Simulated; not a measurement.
# KAlOs2O8, LDA with spin-orbit coupling: a self-consistent calculation at fixed positions

Program: an electronic-structure code (development build), plane waves with its own PAW datasets. The cell is a known structure type with other elements put in, at an estimated volume. It was generated, and needn't be a real material.

## Input

Lengths are in Å, energies in eV and positions fractional. Keys for the starting density, mixing and convergence are left out.

```yaml
crystal:
  lattice:
    - [4.629702, 0.0, 0.0]
    - [-2.314851, 4.009443, 0.0]
    - [0.0, 0.0, 7.830944]
  atoms:
    - { symbol: K, position: [0.0, 0.0, 0.0] }
    - { symbol: Al, position: [0.0, 0.0, 0.5] }
    - { symbol: Os, position: [0.3333, 0.6667, 0.222] }
    - { symbol: Os, position: [0.6667, 0.3333, 0.778] }
    - { symbol: O, position: [0.3333, 0.6667, 0.016] }
    - { symbol: O, position: [0.6667, 0.3333, 0.984] }
    - { symbol: O, position: [0.328, 0.344, 0.317] }
    - { symbol: O, position: [0.656, 0.984, 0.317] }
    - { symbol: O, position: [0.016, 0.672, 0.317] }
    - { symbol: O, position: [0.344, 0.328, 0.683] }
    - { symbol: O, position: [0.984, 0.656, 0.683] }
    - { symbol: O, position: [0.672, 0.016, 0.683] }
kpoints:
  mp_grid: { grid: [5, 5, 3], shift: [0.0, 0.0, 0.5] }
magnetization:
  noncollinear: true
  spin_orbit: true
scf:
  occupations: { method: fermi_dirac }
hamiltonian:
  pseudopotentials: { kind: paw_fr }
  xc: lda
basis:
  ecutwfc: 420
```

## Result

- Free energy: -28733.2081 eV per cell, -2394.4340 eV per atom (its zero depends on the PAW datasets)
- Energy extrapolated to zero smearing: -28733.0838 eV per cell
- Valence electrons: 92
- k-points at the start of the run: 24
- Spin: spinor wavefunctions, with every site's spin moment under 0.01 μB

Electrons near each atom are the smooth valence density's integral over a sphere (radii in Å: K 1.40, Al 1.40, Os 1.40, O 0.95). The spheres may overlap, only waves up to 11 Å⁻¹ are summed, and the values aren't ionic charges.

| Atom | Electrons |
|---|---|
| K 1 | 7.97 |
| Al 2 | 2.23 |
| Os 3 | 18.17 |
| Os 4 | 18.17 |
| O 5 | 5.96 |
| O 6 | 5.96 |
| O 7 | 5.89 |
| O 8 | 5.89 |
| O 9 | 5.89 |
| O 10 | 5.89 |
| O 11 | 5.89 |
| O 12 | 5.89 |

Long-wave Fourier components of the smooth valence density, as its integral over the cell times exp(-iG·r), in electrons:

| h k l | d, Å | Re | Im |
|---|---|---|---|
| 0 0 1 | 7.831 | 8.09 | 0.00 |
| 0 1 0 | 4.009 | -9.31 | 0.00 |
| 1 0 0 | 4.009 | -9.31 | 0.00 |
| 1 -1 0 | 4.009 | -9.32 | 0.00 |
| 0 0 2 | 3.916 | -23.8 | 0.00 |
| 1 0 1 | 3.569 | -21.1 | 0.00 |
| 1 0 -1 | 3.569 | 18.1 | 0.00 |
| 0 1 1 | 3.569 | 18.1 | 0.00 |
| 0 1 -1 | 3.569 | -21.1 | 0.00 |
| 1 -1 1 | 3.569 | 18.1 | 0.00 |
| 1 -1 -1 | 3.569 | -21.1 | 0.00 |
| 0 1 2 | 2.801 | 14.3 | 0.00 |
| 0 1 -2 | 2.801 | 3.23 | 0.00 |
| 1 0 2 | 2.801 | 3.23 | 0.00 |

This state isn't known to be the ground state.
